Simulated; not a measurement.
# Sr2Au2Tl2, a composed functional: a self-consistent calculation at fixed positions

Program: an electronic-structure code (development build), plane waves with its own PAW datasets. The cell is a known structure type with other elements put in, then strained and with its atoms displaced. It was generated, and needn't be a real material.

## Input

Lengths are in Å, energies in eV and positions fractional. Keys for the starting density, mixing and convergence are left out.

```yaml
crystal:
  lattice:
    - [2.337841, 3.957858, 0.156807]
    - [-2.414955, 4.00238, 0.079542]
    - [0.139819, 0.24693, 8.624686]
  atoms:
    - { symbol: Sr, position: [0.306017, 0.361726, 0.249468] }
    - { symbol: Sr, position: [0.705579, 0.655039, 0.733937] }
    - { symbol: Au, position: [0.007863, 0.021217, 0.003317] }
    - { symbol: Au, position: [0.99974, 0.002616, 0.490076] }
    - { symbol: Tl, position: [0.342178, 0.317324, 0.740034] }
    - { symbol: Tl, position: [0.658693, 0.67309, 0.254714] }
kpoints:
  mp_grid: { grid: [5, 5, 2], shift: [0.0, 0.0, 0.0] }
magnetization:
  spin_polarized: false
scf:
  occupations: { method: fermi_dirac, width: 0.0105 }
  lower_state_search: "off"
hamiltonian:
  pseudopotentials: { kind: paw }
  xc:
    exchange: { pbe: { weight: 1.0, kappa: 0.647, mu: 0.2557 } }
    correlation: lyp
basis:
  ecutwfc: 420
```

## Result

- Free energy: -56444.5620 eV per cell, -9407.4270 eV per atom (its zero depends on the PAW datasets)
- Energy extrapolated to zero smearing: -56444.5611 eV per cell
- Valence electrons: 84
- k-points at the start of the run: 26
- Spin: not polarised

Electrons near each atom are the smooth valence density's integral over a sphere (radii in Å: Sr 1.40, Au 1.40, Tl 1.40). The spheres may overlap, only waves up to 11 Å⁻¹ are summed, and the values aren't ionic charges.

| Atom | Electrons |
|---|---|
| Sr 1 | 8.31 |
| Sr 2 | 8.30 |
| Au 3 | 17.74 |
| Au 4 | 17.77 |
| Tl 5 | 11.52 |
| Tl 6 | 11.51 |

Long-wave Fourier components of the smooth valence density, as its integral over the cell times exp(-iG·r), in electrons:

| h k l | d, Å | Re | Im |
|---|---|---|---|
| 0 0 1 | 8.610 | -1.93 | -1.55 |
| 0 0 2 | 4.305 | -1.73 | -0.75 |
| 0 1 0 | 4.115 | 13.6 | -2.04 |
| 1 0 0 | 4.041 | 15.4 | -0.54 |
| 1 1 0 | 3.974 | 12.5 | -2.46 |
| 1 0 1 | 3.743 | 3.85 | -1.83 |
| 0 1 1 | 3.715 | 6.48 | -2.03 |
| 0 1 -1 | 3.710 | -5.36 | -1.66 |
| 1 1 1 | 3.692 | -4.52 | -4.40 |
| 1 0 -1 | 3.579 | -2.61 | -0.26 |
| 1 1 -1 | 3.530 | 5.46 | 0.24 |
| 1 0 2 | 3.036 | 33.8 | 0.88 |
| 1 1 2 | 3.010 | 35.8 | -0.74 |
| 0 1 2 | 2.977 | 34.1 | -0.15 |

This state isn't known to be the ground state.
